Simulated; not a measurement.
# Au4Bi7, a composed functional: a self-consistent calculation at fixed positions

Program: an electronic-structure code (development build), plane waves with its own PAW datasets. The cell is a known structure type with other elements put in, at an estimated volume, with no exact symmetry. It was generated, and needn't be a real material.

## Input

Lengths are in Å, energies in eV and positions fractional. Keys for the starting density, mixing and convergence are left out.

```yaml
crystal:
  lattice:
    - [8.50020167, -0.0509079, 0.04787339]
    - [-4.29418891, 7.25093421, 0.07272427]
    - [0.02658142, 0.0619729, 4.63570142]
  atoms:
    - { symbol: Au, position: [0.317201, 0.631116, 0.965898] }
    - { symbol: Au, position: [0.787025, 0.205502, 0.570944] }
    - { symbol: Au, position: [0.416298, 0.168731, 0.483004] }
    - { symbol: Au, position: [0.811868, 0.565225, 0.417291] }
    - { symbol: Bi, position: [0.218012, 0.807978, 0.491517] }
    - { symbol: Bi, position: [0.595144, 0.77815, 0.484714] }
    - { symbol: Bi, position: [0.201248, 0.412726, 0.500518] }
    - { symbol: Bi, position: [0.557326, 0.484687, 0.028834] }
    - { symbol: Bi, position: [0.88558, 0.388316, 0.022936] }
    - { symbol: Bi, position: [0.493324, 0.070716, 0.879736] }
    - { symbol: Bi, position: [0.013173, 0.964311, 0.008816] }
kpoints:
  mp_grid: { grid: [3, 3, 4], shift: [0.0, 0.5, 0.0] }
magnetization:
  spin_polarized: false
scf:
  occupations: { method: fermi_dirac }
  lower_state_search: "off"
hamiltonian:
  pseudopotentials: { kind: paw }
  xc: { exchange: r2scan, correlation: pbe }
basis:
  ecutwfc: 500
```

## Result

- Free energy: -139504.4176 eV per cell, -12682.2198 eV per atom (its zero depends on the PAW datasets)
- Energy extrapolated to zero smearing: -139504.3251 eV per cell
- Valence electrons: 181
- k-points at the start of the run: 19
- Spin: not polarised

Electrons near each atom are the smooth valence density's integral over a sphere (radii in Å: Au 1.40, Bi 1.40). The spheres may overlap, only waves up to 11 Å⁻¹ are summed, and the values aren't ionic charges.

| Atom | Electrons |
|---|---|
| Au 1 | 17.96 |
| Au 2 | 18.11 |
| Au 3 | 18.26 |
| Au 4 | 17.94 |
| Bi 5 | 12.90 |
| Bi 6 | 12.79 |
| Bi 7 | 12.84 |
| Bi 8 | 12.86 |
| Bi 9 | 13.00 |
| Bi 10 | 13.32 |
| Bi 11 | 12.65 |

Long-wave Fourier components of the smooth valence density, as its integral over the cell times exp(-iG·r), in electrons:

| h k l | d, Å | Re | Im |
|---|---|---|---|
| 1 -1 0 | 7.365 | -24.3 | -8.67 |
| 1 0 0 | 7.286 | -18.2 | 2.06 |
| 0 1 0 | 7.223 | -17.0 | -6.26 |
| 0 0 1 | 4.634 | -19.6 | 2.41 |
| 2 -1 0 | 4.250 | 9.00 | 0.81 |
| 1 -2 0 | 4.212 | 6.43 | -27.4 |
| 1 1 0 | 4.168 | 9.75 | -7.12 |
| 1 0 1 | 3.953 | 7.52 | -14.2 |
| 0 1 1 | 3.949 | 2.28 | 21.3 |
| 1 -1 -1 | 3.929 | 20.7 | 21.9 |
| 1 -1 1 | 3.916 | -2.33 | -4.77 |
| 1 0 -1 | 3.869 | -1.39 | 0.33 |
| 0 1 -1 | 3.854 | -14.8 | -5.58 |
| 2 -2 0 | 3.683 | -11.9 | -7.14 |

This state isn't known to be the ground state.
